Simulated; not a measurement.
# NaGaO2, r2SCAN: a self-consistent calculation at fixed positions

Program: an electronic-structure code (development build), plane waves with its own PAW datasets. The cell is a known structure type with other elements put in, at an estimated volume. It was generated, and needn't be a real material.

## Input

Lengths are in Å, energies in eV and positions fractional. Keys for the starting density, mixing and convergence are left out.

```yaml
crystal:
  lattice:
    - [1.486565, 2.574805, 0.0]
    - [-1.486565, 2.574805, 0.0]
    - [0.0, -1.716537, 5.487363]
  atoms:
    - { symbol: Na, position: [0.0, 0.0, 0.0] }
    - { symbol: Ga, position: [0.5, 0.5, 0.5] }
    - { symbol: O, position: [0.228, 0.228, 0.684] }
    - { symbol: O, position: [0.772, 0.772, 0.316] }
kpoints:
  mp_grid: { grid: [7, 7, 4], shift: [0.5, 0.5, 0.0] }
magnetization:
  spin_polarized: false
scf:
  occupations: { method: methfessel_paxton, width: 0.0746 }
  lower_state_search: "off"
hamiltonian:
  pseudopotentials: { kind: paw }
  xc: r2scan
basis:
  ecutwfc: 500
```

## Result

- Free energy: -6418.9301 eV per cell, -1604.7325 eV per atom (its zero depends on the PAW datasets)
- Energy extrapolated to zero smearing: -6418.9301 eV per cell
- Valence electrons: 34
- k-points at the start of the run: 60
- Spin: not polarised

Electrons near each atom are the smooth valence density's integral over a sphere (radii in Å: Na 1.40, Ga 1.40, O 0.95). The spheres may overlap, only waves up to 11 Å⁻¹ are summed, and the values aren't ionic charges.

| Atom | Electrons |
|---|---|
| Na 1 | 8.41 |
| Ga 2 | 12.96 |
| O 3 | 5.78 |
| O 4 | 5.78 |

Long-wave Fourier components of the smooth valence density, as the integral over the cell of the density times exp(-iG·r), in electrons:

| h k l | d, Å | Re | Im |
|---|---|---|---|
| 0 0 1 | 5.487 | -7.84 | 0.00 |
| 0 0 2 | 2.744 | 9.14 | 0.00 |
| 0 1 0 | 2.544 | -0.91 | 0.00 |
| 1 0 0 | 2.544 | -0.91 | 0.00 |
| 1 1 -1 | 2.544 | -0.91 | 0.00 |
| 1 1 0 | 2.457 | 6.63 | 0.00 |
| 0 1 -1 | 2.457 | 6.63 | 0.00 |
| 1 0 -1 | 2.457 | 6.63 | 0.00 |
| 0 1 1 | 2.183 | 19.0 | 0.00 |
| 1 0 1 | 2.183 | 19.0 | 0.00 |
| 1 1 -2 | 2.183 | 19.0 | 0.00 |
| 0 1 -2 | 2.028 | 2.24 | 0.00 |
| 1 0 -2 | 2.028 | 2.24 | 0.00 |
| 1 1 1 | 2.028 | 2.24 | 0.00 |

This state isn't known to be the ground state.
